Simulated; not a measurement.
# Al2Th, r2SCAN: a self-consistent calculation at fixed positions

Program: an electronic-structure code (development build), plane waves with its own PAW datasets. The cell matches entry 2310353 of the Crystallography Open Database, at 1.002 times its volume per atom.

## Input

Lengths are in Å, energies in eV and positions fractional. Keys for the starting density, mixing and convergence are left out.

```yaml
crystal:
  lattice:
    - [4.391121, 0.0, 0.0]
    - [-2.19556, 3.802823, 0.0]
    - [0.0, 0.0, 4.16496]
  atoms:
    - { symbol: Al, position: [0.3333, 0.6667, 0.5] }
    - { symbol: Al, position: [0.6666, 0.3333, 0.5] }
    - { symbol: Th, position: [0.0, 0.0, 0.0] }
kpoints:
  mp_grid: { grid: [5, 5, 4], shift: [0.0, 0.0, 0.0] }
magnetization:
  spin_polarized: false
scf:
  occupations: { method: cold, width: 0.2962 }
  lower_state_search: "off"
hamiltonian:
  pseudopotentials: { kind: paw }
  xc: r2scan
basis:
  ecutwfc: 500
```

## Result

- Free energy: -14326.8580 eV per cell, -4775.6193 eV per atom (its zero depends on the PAW datasets)
- Energy extrapolated to zero smearing: -14326.8612 eV per cell
- Valence electrons: 18
- k-points at the start of the run: 27
- Spin: not polarised

Electrons near each atom are the smooth valence density's integral over a sphere (radii in Å: Al 1.40, Th 1.40). The spheres may overlap, only waves up to 11 Å⁻¹ are summed, and the values aren't ionic charges.

| Atom | Electrons |
|---|---|
| Al 1 | 2.27 |
| Al 2 | 2.27 |
| Th 3 | 8.45 |

Long-wave Fourier components of the smooth valence density, as its integral over the cell times exp(-iG·r), in electrons:

| h k l | d, Å | Re | Im |
|---|---|---|---|
| 0 0 1 | 4.165 | 3.73 | 0.00 |
| 0 1 0 | 3.803 | 4.48 | 0.00 |
| 1 0 0 | 3.803 | 4.48 | 0.00 |
| 1 -1 0 | 3.803 | 4.48 | 0.00 |
| 0 1 1 | 2.808 | 3.52 | 0.00 |
| 0 1 -1 | 2.808 | 3.52 | 0.00 |
| 1 0 1 | 2.808 | 3.52 | 0.00 |
| 1 0 -1 | 2.808 | 3.52 | 0.00 |
| 1 -1 1 | 2.808 | 3.52 | 0.00 |
| 1 -1 -1 | 2.808 | 3.52 | 0.00 |
| 1 1 0 | 2.196 | 1.41 | 0.00 |
| 1 -2 0 | 2.196 | 1.41 | 0.00 |
| 2 -1 0 | 2.196 | 1.41 | 0.00 |
| 0 0 2 | 2.083 | 1.06 | 0.00 |

This state isn't known to be the ground state.
